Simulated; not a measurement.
# AsTh, r2SCANh: a self-consistent calculation at fixed positions

Program: an electronic-structure code (development build), plane waves with its own PAW datasets. The cell is a known structure type with other elements put in, at an estimated volume. It was generated, and needn't be a real material.

## Input

Lengths are in Å, energies in eV and positions fractional. Keys for the starting density, mixing and convergence are left out.

```yaml
crystal:
  lattice:
    - [0.0, 2.945375, 2.945375]
    - [2.945375, 0.0, 2.945375]
    - [2.945375, 2.945375, 0.0]
  atoms:
    - { symbol: As, position: [0.5, 0.5, 0.5] }
    - { symbol: Th, position: [0.0, 0.0, 0.0] }
kpoints:
  mp_grid: { grid: [3, 3, 3], shift: [0, 0, 0] }
magnetization:
  spin_polarized: false
scf:
  occupations: { method: fermi_dirac, width: 0.1484 }
hamiltonian:
  pseudopotentials: { kind: paw }
  xc: r2scanh
basis:
  ecutwfc: 500
```

## Result

The hybrid ran on the mesh above. Its free energy and density were then corrected to a 5×5×5 mesh, by adding the change that an r2SCAN run showed between the two meshes.

- Free energy: -18110.6521 eV per cell, -9055.3261 eV per atom (its zero depends on the PAW datasets)
- Valence electrons: 27
- k-points at the start of the run: 4
- Spin: not polarised

Electrons near each atom are the smooth valence density's integral over a sphere (radii in Å: As 1.40, Th 1.40). The spheres may overlap, only waves up to 11 Å⁻¹ are summed, and the values aren't ionic charges.

| Atom | Electrons |
|---|---|
| As 1 | 14.47 |
| Th 2 | 8.54 |

Long-wave Fourier components of the smooth valence density, as its integral over the cell times exp(-iG·r), in electrons:

| h k l | d, Å | Re | Im |
|---|---|---|---|
| 1 1 1 | 3.401 | -6.22 | 0.00 |
| 0 0 1 | 3.401 | -6.22 | 0.00 |
| 0 1 0 | 3.401 | -6.22 | 0.00 |
| 1 0 0 | 3.401 | -6.22 | 0.00 |
| 0 1 1 | 2.945 | 13.6 | 0.00 |
| 1 0 1 | 2.945 | 13.6 | 0.00 |
| 1 1 0 | 2.945 | 13.6 | 0.00 |
| 1 2 1 | 2.083 | 8.67 | 0.00 |
| 2 1 1 | 2.083 | 8.67 | 0.00 |
| 1 1 2 | 2.083 | 8.67 | 0.00 |
| 1 -1 0 | 2.083 | 8.67 | 0.00 |
| 0 1 -1 | 2.083 | 8.67 | 0.00 |
| 1 0 -1 | 2.083 | 8.67 | 0.00 |
| 1 2 2 | 1.776 | -5.76 | 0.00 |

This state isn't known to be the ground state.
